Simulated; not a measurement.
# La3Br3Ga, BLYP: a self-consistent calculation at fixed positions

Program: an electronic-structure code (development build), plane waves with its own PAW datasets. The cell is strained, with displaced atoms. It was generated, and needn't be a real material.

## Input

Lengths are in Å, energies in eV and positions fractional. Keys for the starting density, mixing and convergence are left out.

```yaml
crystal:
  lattice:
    - [6.385192, 0.029026, 0.102134]
    - [0.029026, 6.091181, -0.209929]
    - [0.102134, -0.209929, 5.964797]
  atoms:
    - { symbol: La, position: [0.50679, 0.545116, 0.035856] }
    - { symbol: La, position: [0.99248, 0.501648, 0.5036] }
    - { symbol: La, position: [0.480425, 0.960084, 0.493151] }
    - { symbol: Br, position: [0.50122, 0.989453, 0.972296] }
    - { symbol: Br, position: [0.014377, 0.516085, 0.999709] }
    - { symbol: Br, position: [0.96238, 0.975786, 0.436386] }
    - { symbol: Ga, position: [0.489287, 0.513854, 0.566404] }
kpoints:
  mp_grid: { grid: [3, 3, 3], shift: [0.0, 0.5, 0.5] }
magnetization:
  spin_polarized: false
scf:
  occupations: { method: fermi_dirac }
  lower_state_search: "off"
hamiltonian:
  pseudopotentials: { kind: paw }
  xc: blyp
basis:
  ecutwfc: 420
```

## Result

- Free energy: -30993.0451 eV per cell, -4427.5779 eV per atom (its zero depends on the PAW datasets)
- Energy extrapolated to zero smearing: -30992.9846 eV per cell
- Valence electrons: 67
- k-points at the start of the run: 14
- Spin: not polarised

Electrons near each atom are the smooth valence density's integral over a sphere (radii in Å: La 1.40, Br 1.40, Ga 1.40). The spheres may overlap, only waves up to 11 Å⁻¹ are summed, and the values aren't ionic charges.

| Atom | Electrons |
|---|---|
| La 1 | 8.29 |
| La 2 | 8.21 |
| La 3 | 8.27 |
| Br 4 | 6.23 |
| Br 5 | 6.16 |
| Br 6 | 6.15 |
| Ga 7 | 12.20 |

Long-wave Fourier components of the smooth valence density, as its integral over the cell times exp(-iG·r), in electrons:

| h k l | d, Å | Re | Im |
|---|---|---|---|
| 1 0 0 | 6.382 | -14.9 | -0.21 |
| 0 1 0 | 6.080 | -14.5 | 7.35 |
| 0 0 1 | 5.952 | -13.3 | 1.62 |
| 1 0 1 | 4.428 | 0.28 | -5.11 |
| 1 1 0 | 4.427 | -0.30 | -2.59 |
| 0 1 -1 | 4.410 | -0.49 | 3.76 |
| 1 -1 0 | 4.378 | -0.34 | 4.45 |
| 1 0 -1 | 4.282 | -0.94 | 5.11 |
| 0 1 1 | 4.112 | 0.62 | -5.01 |
| 1 -1 1 | 3.657 | -4.94 | 0.23 |
| 1 1 -1 | 3.600 | -5.19 | -1.25 |
| 1 1 1 | 3.506 | -4.76 | 0.87 |
| 1 -1 -1 | 3.409 | -4.54 | -1.59 |
| 2 0 0 | 3.191 | 31.8 | 3.24 |

This state isn't known to be the ground state.
